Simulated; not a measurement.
# Tm4Br4, r2SCAN: a self-consistent calculation at fixed positions

Program: an electronic-structure code (development build), plane waves with its own PAW datasets. The cell is a known structure type with other elements put in, then strained and with its atoms displaced. It was generated, and needn't be a real material.

## Input

Lengths are in Å, energies in eV and positions fractional. Keys for the starting density, mixing and convergence are left out.

```yaml
crystal:
  lattice:
    - [4.137471, -0.083213, -0.033931]
    - [-2.1408, 3.714771, -0.091866]
    - [-0.11349, -0.420325, 14.647675]
  atoms:
    - { symbol: Tm, position: [0.335604, 0.689955, 0.125222] }
    - { symbol: Tm, position: [0.676663, 0.324774, 0.614133] }
    - { symbol: Tm, position: [0.303361, 0.619751, 0.379121] }
    - { symbol: Tm, position: [0.65141, 0.313339, 0.877032] }
    - { symbol: Br, position: [0.988324, 0.964943, 0.011024] }
    - { symbol: Br, position: [0.950295, 0.016369, 0.510647] }
    - { symbol: Br, position: [0.631837, 0.290351, 0.254547] }
    - { symbol: Br, position: [0.33644, 0.668947, 0.758636] }
kpoints:
  mp_grid: { grid: [5, 5, 2], shift: [0.0, 0.5, 0.0] }
magnetization:
  spin_polarized: false
scf:
  occupations: { method: fermi_dirac }
  lower_state_search: standard
hamiltonian:
  pseudopotentials: { kind: paw }
  xc: r2scan
total_charge: -1
basis:
  ecutwfc: 500
```

## Result

- Free energy: -62857.7030 eV per cell, -7857.2129 eV per atom (its zero depends on the PAW datasets)
- Energy extrapolated to zero smearing: -62857.2162 eV per cell
- Valence electrons: 121
- k-points at the start of the run: 26
- Spin: not polarised

Electrons near each atom are the smooth valence density's integral over a sphere (radii in Å: Tm 1.40, Br 1.40). The spheres may overlap, only waves up to 11 Å⁻¹ are summed, and the values aren't ionic charges.

| Atom | Electrons |
|---|---|
| Tm 1 | 21.06 |
| Tm 2 | 21.07 |
| Tm 3 | 21.01 |
| Tm 4 | 21.01 |
| Br 5 | 6.23 |
| Br 6 | 6.30 |
| Br 7 | 6.22 |
| Br 8 | 6.20 |

Long-wave Fourier components of the smooth valence density, as its integral over the cell times exp(-iG·r), in electrons:

| h k l | d, Å | Re | Im |
|---|---|---|---|
| 0 0 1 | 14.627 | -1.11 | -0.96 |
| 0 0 2 | 7.314 | 4.45 | -0.45 |
| 0 0 3 | 4.876 | -4.14 | 2.08 |
| 0 1 0 | 3.666 | -29.3 | -3.45 |
| 1 -1 0 | 3.665 | -34.3 | 2.07 |
| 0 0 4 | 3.657 | -54.5 | -5.35 |
| 0 1 -1 | 3.607 | -28.6 | 2.05 |
| 1 -1 1 | 3.567 | 32.7 | -4.32 |
| 1 -1 -1 | 3.544 | -34.3 | -2.90 |
| 1 0 0 | 3.541 | -29.5 | -0.66 |
| 0 1 1 | 3.508 | 39.5 | 6.97 |
| 1 0 -1 | 3.476 | 32.3 | -0.10 |
| 1 0 1 | 3.408 | -38.7 | -2.61 |
| 0 1 -2 | 3.357 | 2.51 | 5.04 |

This state isn't known to be the ground state.
